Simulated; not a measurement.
# Li4Fe2Si2O8, a composed functional: a self-consistent calculation at fixed positions

Program: an electronic-structure code (development build), plane waves with its own PAW datasets. The cell is strained, with displaced atoms. It was generated, and needn't be a real material.

## Input

Lengths are in Å, energies in eV and positions fractional. Keys for the starting density, mixing and convergence are left out.

```yaml
crystal:
  lattice:
    - [6.303502, 0.037534, 0.04619]
    - [0.031996, 5.225307, -0.082795]
    - [0.036584, -0.076926, 5.022186]
  atoms:
    - { symbol: Li, position: [0.235939, 0.325157, 0.005231] }
    - { symbol: Li, position: [0.252151, 0.683312, 0.50048] }
    - { symbol: Li, position: [0.754136, 0.321032, 0.014365] }
    - { symbol: Li, position: [0.752992, 0.662924, 0.515525] }
    - { symbol: Fe, position: [0.497937, 0.827389, 0.995287] }
    - { symbol: Fe, position: [0.997371, 0.17496, 0.496976] }
    - { symbol: Si, position: [0.991517, 0.833112, 0.01274] }
    - { symbol: Si, position: [0.497817, 0.177628, 0.502801] }
    - { symbol: O, position: [0.227853, 0.691828, 0.886695] }
    - { symbol: O, position: [0.278482, 0.32548, 0.395568] }
    - { symbol: O, position: [0.78284, 0.685015, 0.901352] }
    - { symbol: O, position: [0.702667, 0.320882, 0.383492] }
    - { symbol: O, position: [0.000535, 0.125363, 0.924782] }
    - { symbol: O, position: [0.489446, 0.872836, 0.417662] }
    - { symbol: O, position: [0.493482, 0.165336, 0.838501] }
    - { symbol: O, position: [0.989547, 0.827071, 0.352119] }
kpoints:
  mp_grid: { grid: [3, 4, 4], shift: [0.0, 0.5, 0.5] }
magnetization:
  spin_polarized: false
scf:
  occupations: { method: fermi_dirac, width: 0.0262 }
  lower_state_search: "off"
hamiltonian:
  pseudopotentials: { kind: paw }
  xc: { exchange: { rpbe: 0.54, slater: 0.46 }, correlation: lda }
basis:
  ecutwfc: 420
```

## Result

- Free energy: -15572.5183 eV per cell, -973.2824 eV per atom (its zero depends on the PAW datasets)
- Energy extrapolated to zero smearing: -15572.4955 eV per cell
- Valence electrons: 100
- k-points at the start of the run: 24
- Spin: not polarised

Electrons near each atom are the smooth valence density's integral over a sphere (radii in Å: Li 1.40, Fe 1.40, Si 1.40, O 0.95). The spheres may overlap, only waves up to 11 Å⁻¹ are summed, and the values aren't ionic charges.

| Atom | Electrons |
|---|---|
| Li 1 | 3.72 |
| Li 2 | 3.94 |
| Li 3 | 3.79 |
| Li 4 | 3.73 |
| Fe 5 | 15.84 |
| Fe 6 | 15.65 |
| Si 7 | 6.62 |
| Si 8 | 6.86 |
| O 9 | 5.77 |
| O 10 | 5.81 |
| O 11 | 5.85 |
| O 12 | 5.85 |
| O 13 | 5.86 |
| O 14 | 5.82 |
| O 15 | 5.81 |
| O 16 | 5.81 |

Long-wave Fourier components of the smooth valence density, as its integral over the cell times exp(-iG·r), in electrons:

| h k l | d, Å | Re | Im |
|---|---|---|---|
| 1 0 0 | 6.303 | -0.44 | -0.34 |
| 0 1 0 | 5.223 | 14.9 | 0.24 |
| 0 0 1 | 5.020 | -0.12 | -0.27 |
| 1 1 0 | 4.046 | 0.29 | -15.0 |
| 1 -1 0 | 3.997 | -0.17 | 14.3 |
| 1 0 1 | 3.955 | -14.7 | -1.43 |
| 1 0 -1 | 3.898 | -16.4 | 2.05 |
| 0 1 -1 | 3.677 | 2.52 | 19.6 |
| 0 1 1 | 3.564 | -0.84 | 20.6 |
| 1 -1 1 | 3.179 | -7.84 | -1.23 |
| 1 1 -1 | 3.173 | -8.51 | 0.88 |
| 2 0 0 | 3.151 | 19.2 | 1.92 |
| 1 1 1 | 3.128 | -7.74 | -3.15 |
| 1 -1 -1 | 3.077 | -7.49 | 2.36 |

This state isn't known to be the ground state.
